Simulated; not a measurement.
# Sr2Se2Cu2F2, a composed functional: a self-consistent calculation at fixed positions

Program: an electronic-structure code (development build), plane waves with its own PAW datasets. The cell is a known structure type with other elements put in, at an estimated volume. It was generated, and needn't be a real material.

## Input

Lengths are in Å, energies in eV and positions fractional. Keys for the starting density, mixing and convergence are left out.

```yaml
crystal:
  lattice:
    - [4.079614, 0.0, 0.0]
    - [0.0, 4.079614, 0.0]
    - [0.0, 0.0, 8.929569]
  atoms:
    - { symbol: Sr, position: [0.25, 0.25, 0.1677] }
    - { symbol: Sr, position: [0.75, 0.75, 0.8323] }
    - { symbol: Se, position: [0.25, 0.25, 0.6648] }
    - { symbol: Se, position: [0.75, 0.75, 0.3352] }
    - { symbol: Cu, position: [0.25, 0.75, 0.0] }
    - { symbol: Cu, position: [0.75, 0.25, 0.0] }
    - { symbol: F, position: [0.25, 0.75, 0.5] }
    - { symbol: F, position: [0.75, 0.25, 0.5] }
kpoints:
  mp_grid: { grid: [3, 3, 1], shift: [0, 0, 0] }
magnetization:
  spin_polarized: false
scf:
  occupations: { method: fermi_dirac }
hamiltonian:
  pseudopotentials: { kind: paw }
  xc: { exchange: pbesol, correlation: pbesol, exx: { coeff: 0.299 } }
basis:
  ecutwfc: 420
```

## Result

The hybrid ran on the mesh above. Its free energy and density were then corrected to a 5×5×2 mesh, by adding the change that a PBEsol run showed between the two meshes.

- Free energy: -32706.1541 eV per cell, -4088.2693 eV per atom (its zero depends on the PAW datasets)
- Valence electrons: 104
- k-points at the start of the run: 3
- Spin: not polarised

Electrons near each atom are the smooth valence density's integral over a sphere (radii in Å: Sr 1.40, Se 1.40, Cu 1.40, F 0.96). The spheres may overlap, only waves up to 11 Å⁻¹ are summed, and the values aren't ionic charges.

| Atom | Electrons |
|---|---|
| Sr 1 | 8.36 |
| Sr 2 | 8.36 |
| Se 3 | 14.59 |
| Se 4 | 14.59 |
| Cu 5 | 18.69 |
| Cu 6 | 18.69 |
| F 7 | 6.63 |
| F 8 | 6.63 |

Long-wave Fourier components of the smooth valence density, as its integral over the cell times exp(-iG·r), in electrons:

| h k l | d, Å | Re | Im |
|---|---|---|---|
| 0 0 1 | 8.930 | 16.3 | 0.00 |
| 0 0 2 | 4.465 | 26.6 | 0.00 |
| 0 1 1 | 3.711 | 11.0 | 0.00 |
| 0 1 -1 | 3.711 | -11.0 | 0.00 |
| 1 0 1 | 3.711 | 11.0 | 0.00 |
| 1 0 -1 | 3.711 | -11.0 | 0.00 |
| 0 1 2 | 3.012 | -26.8 | 0.00 |
| 0 1 -2 | 3.012 | 26.8 | 0.00 |
| 1 0 2 | 3.012 | -26.8 | 0.00 |
| 1 0 -2 | 3.012 | 26.8 | 0.00 |
| 0 0 3 | 2.977 | 30.6 | 0.00 |
| 1 1 0 | 2.885 | 9.87 | 0.00 |
| 1 -1 0 | 2.885 | -9.87 | 0.00 |
| 1 1 1 | 2.745 | 23.6 | 0.00 |

This state isn't known to be the ground state.
